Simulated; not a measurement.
# SmCdGe2YbRh2, r2SCAN: a self-consistent calculation at fixed positions

Program: an electronic-structure code (development build), plane waves with its own PAW datasets. The cell is a stack of two films. It was generated, and needn't be a real material.

## Input

Lengths are in Å, energies in eV and positions fractional. Keys for the starting density, mixing and convergence are left out.

```yaml
crystal:
  lattice:
    - [4.000896, 0.014856, 0.034781]
    - [0.014856, 3.897596, 0.045833]
    - [0.085167, 0.112229, 9.59803]
  atoms:
    - { symbol: Sm, position: [0.88948, 0.664863, 0.093931], spin: 5.0 }
    - { symbol: Cd, position: [0.384063, 0.164363, 0.273899], spin: 0.0 }
    - { symbol: Ge, position: [0.245295, 0.041588, 0.881038], spin: 0.0 }
    - { symbol: Ge, position: [0.225728, 0.049843, 0.604077], spin: 0.0 }
    - { symbol: Yb, position: [0.749459, 0.555534, 0.746126], spin: 1.0 }
    - { symbol: Rh, position: [0.245457, 0.55233, 0.465874], spin: 1.0 }
    - { symbol: Rh, position: [0.746191, 0.051421, 0.468223], spin: 1.0 }
kpoints:
  mp_grid: { grid: [5, 5, 2], shift: [0.5, 0.0, 0.0] }
magnetization:
  spin_polarized: true
scf:
  occupations: { method: fermi_dirac, width: 0.0486 }
hamiltonian:
  pseudopotentials: { kind: paw }
  xc: r2scan
basis:
  ecutwfc: 500
```

## Result

- Free energy: -51770.7959 eV per cell, -7395.8280 eV per atom (its zero depends on the PAW datasets)
- Energy extrapolated to zero smearing: -51770.7670 eV per cell
- Valence electrons: 122
- k-points at the start of the run: 26
- Spin: collinear
- Total spin moment of the cell: about 5.9 μB

Electrons near each atom are the smooth valence density's integral over a sphere (radii in Å: Sm 1.40, Cd 1.40, Ge 1.40, Yb 1.40, Rh 1.40). The spheres may overlap, only waves up to 11 Å⁻¹ are summed, and the values aren't ionic charges. The spin moments are the program's own, from other spheres that don't overlap.

| Atom | Electrons | Spin moment, μB |
|---|---|---|
| Sm 1 | 13.71 | 5.64 |
| Cd 2 | 19.05 | 0.00 |
| Ge 3 | 12.97 | -0.03 |
| Ge 4 | 13.59 | 0.00 |
| Yb 5 | 22.05 | 0.01 |
| Rh 6 | 16.49 | -0.01 |
| Rh 7 | 16.48 | 0.00 |

Long-wave Fourier components of the smooth valence density, as its integral over the cell times exp(-iG·r), in electrons:

| h k l | d, Å | Re | Im |
|---|---|---|---|
| 0 0 1 | 9.595 | -23.6 | 6.33 |
| 0 0 2 | 4.798 | -1.80 | 4.63 |
| 1 0 0 | 4.000 | -1.34 | -6.75 |
| 0 1 0 | 3.897 | 6.11 | -3.91 |
| 1 0 1 | 3.715 | -3.74 | 14.9 |
| 1 0 -1 | 3.670 | 18.1 | -1.07 |
| 0 1 1 | 3.640 | -15.6 | 1.24 |
| 0 1 -1 | 3.581 | 4.73 | 17.8 |
| 0 0 3 | 3.198 | -15.4 | -9.20 |
| 1 0 2 | 3.099 | 22.5 | -19.5 |
| 0 1 2 | 3.060 | 20.8 | 14.7 |
| 1 0 -2 | 3.046 | 3.43 | 1.46 |
| 0 1 -2 | 2.991 | 0.34 | 0.28 |
| 1 1 0 | 2.801 | -22.9 | -7.06 |

This state isn't known to be the ground state. An open f shell has many self-consistent states, and a run often ends in a higher one.
